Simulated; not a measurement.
# Na, r2SCAN: a self-consistent calculation at fixed positions

Program: an electronic-structure code (development build), plane waves with its own PAW datasets. The system is an isolated atom, molecule or cluster in a periodic box.

## Input

Lengths are in Å, energies in eV and positions fractional. Keys for the starting density, mixing and convergence are left out.

```yaml
crystal:
  lattice:
    - [10.170331, 0.0, 0.0]
    - [0.0, 9.68556, 0.0]
    - [0.0, 0.0, 11.820525]
  atoms:
    - { symbol: Na, position: [0.17881, 0.142382, 0.196715] }
kpoints:
  mp_grid: { grid: [1, 1, 1], shift: [0.0, 0.0, 0.0] }
magnetization:
  spin_polarized: false
scf:
  occupations: { method: fermi_dirac }
  lower_state_search: "off"
hamiltonian:
  pseudopotentials: { kind: paw }
  xc: r2scan
basis:
  ecutwfc: 500
```

## Result

- Free energy: -1487.3558 eV per cell, -1487.3558 eV per atom (its zero depends on the PAW datasets)
- Energy extrapolated to zero smearing: -1487.2865 eV per cell
- Valence electrons: 9
- k-points at the start of the run: 1
- Spin: not polarised

Electrons near each atom are the smooth valence density's integral over a sphere (radii in Å: Na 1.40). The spheres may overlap, only waves up to 11 Å⁻¹ are summed, and the values aren't ionic charges.

| Atom | Electrons |
|---|---|
| Na 1 | 8.13 |

Long-wave Fourier components of the smooth valence density, as its integral over the cell times exp(-iG·r), in electrons:

| h k l | d, Å | Re | Im |
|---|---|---|---|
| 0 0 1 | 11.820 | 2.84 | -8.18 |
| 1 0 0 | 10.170 | 3.69 | -7.70 |
| 0 1 0 | 9.686 | 5.32 | -6.62 |
| 1 0 1 | 7.710 | -5.88 | -5.84 |
| 1 0 -1 | 7.710 | 8.23 | 0.93 |
| 0 1 1 | 7.492 | -4.38 | -6.99 |
| 0 1 -1 | 7.492 | 7.77 | 2.76 |
| 1 1 0 | 7.014 | -3.53 | -7.36 |
| 1 -1 0 | 7.014 | 7.95 | -1.85 |
| 1 1 1 | 6.032 | -7.92 | 0.90 |
| 1 1 -1 | 6.032 | 5.65 | -5.62 |
| 1 -1 1 | 6.032 | 0.84 | -7.93 |
| 1 -1 -1 | 6.032 | 4.26 | 6.74 |
| 0 0 2 | 5.910 | -6.24 | -4.94 |

This state isn't known to be the ground state.
